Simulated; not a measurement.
# Sb2Na6, a composed functional: a self-consistent calculation at fixed positions

Program: an electronic-structure code (development build), plane waves with its own PAW datasets. The cell is a known structure type with other elements put in, at an estimated volume, with no exact symmetry. It was generated, and needn't be a real material.

## Input

Lengths are in Å, energies in eV and positions fractional. Keys for the starting density, mixing and convergence are left out.

```yaml
crystal:
  lattice:
    - [5.23261845, 0.06399204, 0.12184941]
    - [-2.5608906, 4.48185782, -0.02564066]
    - [0.21524258, 0.0719714, 9.20392825]
  atoms:
    - { symbol: Sb, position: [0.342009, 0.667086, 0.24822] }
    - { symbol: Sb, position: [0.672391, 0.318074, 0.748131] }
    - { symbol: Na, position: [0.992271, 0.000897, 0.253855] }
    - { symbol: Na, position: [0.004315, 0.001834, 0.748874] }
    - { symbol: Na, position: [0.346513, 0.675765, 0.579012] }
    - { symbol: Na, position: [0.676389, 0.332749, 0.085941] }
    - { symbol: Na, position: [0.349515, 0.67677, 0.910362] }
    - { symbol: Na, position: [0.674313, 0.347536, 0.418511] }
kpoints:
  mp_grid: { grid: [4, 4, 2], shift: [0.0, 0.5, 0.5] }
magnetization:
  spin_polarized: false
scf:
  occupations: { method: fermi_dirac }
  lower_state_search: "off"
hamiltonian:
  pseudopotentials: { kind: paw }
  xc: { exchange: r2scan, correlation: pbesol }
basis:
  ecutwfc: 500
```

## Result

- Free energy: -21964.5407 eV per cell, -2745.5676 eV per atom (its zero depends on the PAW datasets)
- Energy extrapolated to zero smearing: -21964.5407 eV per cell
- Valence electrons: 84
- k-points at the start of the run: 16
- Spin: not polarised

Electrons near each atom are the smooth valence density's integral over a sphere (radii in Å: Sb 1.40, Na 1.40). The spheres may overlap, only waves up to 11 Å⁻¹ are summed, and the values aren't ionic charges.

| Atom | Electrons |
|---|---|
| Sb 1 | 13.20 |
| Sb 2 | 13.20 |
| Na 3 | 8.32 |
| Na 4 | 8.32 |
| Na 5 | 8.26 |
| Na 6 | 8.25 |
| Na 7 | 8.25 |
| Na 8 | 8.26 |

Long-wave Fourier components of the smooth valence density, as its integral over the cell times exp(-iG·r), in electrons:

| h k l | d, Å | Re | Im |
|---|---|---|---|
| 0 0 1 | 9.196 | -0.68 | 0.05 |
| 0 0 2 | 4.598 | -24.2 | 0.00 |
| 1 0 0 | 4.571 | -12.6 | 1.86 |
| 0 1 0 | 4.513 | -10.6 | 0.14 |
| 1 -1 0 | 4.477 | -12.3 | 1.80 |
| 1 0 1 | 4.174 | -6.28 | -0.08 |
| 1 -1 1 | 4.078 | 5.87 | -1.01 |
| 0 1 1 | 4.075 | 7.46 | 1.36 |
| 0 1 -1 | 4.027 | -6.42 | -1.76 |
| 1 0 -1 | 4.017 | 5.80 | 0.08 |
| 1 -1 -1 | 3.975 | -6.72 | 1.88 |
| 1 0 2 | 3.322 | -10.5 | 0.13 |
| 1 -1 2 | 3.261 | -10.6 | -0.18 |
| 0 1 2 | 3.245 | -12.7 | 0.68 |

This state isn't known to be the ground state.
